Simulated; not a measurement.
# Sn4Sr4Rh4, PBE: a self-consistent calculation at fixed positions

Program: an electronic-structure code (development build), plane waves with its own PAW datasets. The cell is a known structure type with other elements put in, then strained and with its atoms displaced. It was generated, and needn't be a real material.

## Input

Lengths are in Å, energies in eV and positions fractional. Keys for the starting density, mixing and convergence are left out.

```yaml
crystal:
  lattice:
    - [7.501066, -0.079531, 0.012164]
    - [-0.049233, 4.625238, -0.021407]
    - [0.012913, -0.036712, 7.861936]
  atoms:
    - { symbol: Sn, position: [0.295725, 0.245041, 0.416248] }
    - { symbol: Sn, position: [0.204609, 0.746364, 0.907001] }
    - { symbol: Sn, position: [0.797218, 0.242046, 0.087824] }
    - { symbol: Sn, position: [0.693148, 0.74719, 0.584318] }
    - { symbol: Sr, position: [0.997315, 0.247684, 0.69898] }
    - { symbol: Sr, position: [0.496521, 0.75477, 0.201844] }
    - { symbol: Sr, position: [0.492637, 0.246374, 0.801202] }
    - { symbol: Sr, position: [0.998799, 0.745537, 0.302757] }
    - { symbol: Rh, position: [0.188946, 0.266979, 0.09753] }
    - { symbol: Rh, position: [0.304165, 0.726849, 0.597808] }
    - { symbol: Rh, position: [0.69964, 0.262128, 0.409055] }
    - { symbol: Rh, position: [0.803682, 0.73616, 0.906084] }
kpoints:
  mp_grid: { grid: [3, 4, 3], shift: [0.0, 0.0, 0.0] }
magnetization:
  spin_polarized: false
scf:
  occupations: { method: fermi_dirac }
  lower_state_search: "off"
hamiltonian:
  pseudopotentials: { kind: paw }
  xc: pbe
basis:
  ecutwfc: 420
```

## Result

- Free energy: -63891.2688 eV per cell, -5324.2724 eV per atom (its zero depends on the PAW datasets)
- Energy extrapolated to zero smearing: -63891.1138 eV per cell
- Valence electrons: 164
- k-points at the start of the run: 19
- Spin: not polarised

Electrons near each atom are the smooth valence density's integral over a sphere (radii in Å: Sn 1.40, Sr 1.40, Rh 1.40). The spheres may overlap, only waves up to 11 Å⁻¹ are summed, and the values aren't ionic charges.

| Atom | Electrons |
|---|---|
| Sn 1 | 12.43 |
| Sn 2 | 12.44 |
| Sn 3 | 12.42 |
| Sn 4 | 12.43 |
| Sr 5 | 8.16 |
| Sr 6 | 8.15 |
| Sr 7 | 8.16 |
| Sr 8 | 8.16 |
| Rh 9 | 16.24 |
| Rh 10 | 16.31 |
| Rh 11 | 16.27 |
| Rh 12 | 16.23 |

Long-wave Fourier components of the smooth valence density, as its integral over the cell times exp(-iG·r), in electrons:

| h k l | d, Å | Re | Im |
|---|---|---|---|
| 0 0 1 | 7.862 | -0.91 | 0.64 |
| 1 0 0 | 7.500 | 0.21 | -0.32 |
| 1 0 1 | 5.435 | 19.9 | -0.99 |
| 1 0 -1 | 5.418 | 17.9 | 1.25 |
| 0 1 0 | 4.624 | -5.09 | -0.08 |
| 0 1 -1 | 4.002 | 27.2 | 1.08 |
| 1 -1 0 | 3.974 | -0.64 | 2.88 |
| 0 1 1 | 3.970 | -26.0 | -0.55 |
| 0 0 2 | 3.931 | 17.4 | -0.09 |
| 1 1 0 | 3.899 | 0.03 | -0.30 |
| 2 0 0 | 3.750 | -47.3 | -0.21 |
| 1 -1 1 | 3.561 | 6.43 | 0.27 |
| 1 -1 -1 | 3.533 | 5.86 | 0.29 |
| 1 1 -1 | 3.502 | -8.31 | -0.37 |

This state isn't known to be the ground state.
